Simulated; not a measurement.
# Br6Ti2, PBEsol: a self-consistent calculation at fixed positions

Program: an electronic-structure code (development build), plane waves with its own PAW datasets. The cell matches entry 1535702 of the Crystallography Open Database, at 1.028 times its volume per atom.

## Input

Lengths are in Å, energies in eV and positions fractional. Keys for the starting density, mixing and convergence are left out.

```yaml
crystal:
  lattice:
    - [6.48337, 0.0, 0.0]
    - [3.236962, 5.63379, 0.0]
    - [3.223115, 1.875918, 6.278887]
  atoms:
    - { symbol: Br, position: [0.0811, 0.9236, 0.7583] }
    - { symbol: Br, position: [0.9189, 0.0764, 0.2417] }
    - { symbol: Br, position: [0.2616, 0.4197, 0.2432] }
    - { symbol: Br, position: [0.7384, 0.5803, 0.7568] }
    - { symbol: Ti, position: [0.337, 0.8255, 0.9986] }
    - { symbol: Ti, position: [0.663, 0.1745, 0.0014] }
    - { symbol: Br, position: [0.5758, 0.7632, 0.2417] }
    - { symbol: Br, position: [0.4242, 0.2368, 0.7583] }
kpoints:
  mp_grid: { grid: [4, 4, 3], shift: [0.0, 0.5, 0.5] }
magnetization:
  spin_polarized: false
scf:
  occupations: { method: fermi_dirac }
  lower_state_search: "off"
hamiltonian:
  pseudopotentials: { kind: paw }
  xc: pbesol
basis:
  ecutwfc: 420
```

## Result

- Free energy: -21376.1212 eV per cell, -2672.0152 eV per atom (its zero depends on the PAW datasets)
- Energy extrapolated to zero smearing: -21375.9512 eV per cell
- Valence electrons: 66
- k-points at the start of the run: 24
- Spin: not polarised

Electrons near each atom are the smooth valence density's integral over a sphere (radii in Å: Br 1.40, Ti 1.40). The spheres may overlap, only waves up to 11 Å⁻¹ are summed, and the values aren't ionic charges.

| Atom | Electrons |
|---|---|
| Br 1 | 6.06 |
| Br 2 | 6.06 |
| Br 3 | 6.07 |
| Br 4 | 6.07 |
| Ti 5 | 10.70 |
| Ti 6 | 10.70 |
| Br 7 | 6.06 |
| Br 8 | 6.06 |

Long-wave Fourier components of the smooth valence density, as its integral over the cell times exp(-iG·r), in electrons:

| h k l | d, Å | Re | Im |
|---|---|---|---|
| 0 0 1 | 6.279 | 22.4 | 0.00 |
| 0 1 0 | 5.398 | 9.99 | 0.00 |
| 1 0 0 | 5.390 | -11.2 | 0.00 |
| 1 1 1 | 5.380 | 11.4 | 0.00 |
| 0 1 1 | 4.834 | 9.08 | 0.00 |
| 1 1 0 | 4.830 | 10.3 | 0.00 |
| 1 0 1 | 4.822 | -10.2 | 0.00 |
| 1 0 -1 | 3.614 | -8.19 | 0.00 |
| 0 1 -1 | 3.614 | 7.21 | 0.00 |
| 1 1 2 | 3.604 | 8.26 | 0.00 |
| 1 -1 0 | 3.251 | -5.64 | 0.00 |
| 1 2 1 | 3.249 | 5.47 | 0.00 |
| 2 1 1 | 3.242 | -5.53 | 0.00 |
| 0 0 2 | 3.139 | -3.44 | 0.00 |

This state isn't known to be the ground state.
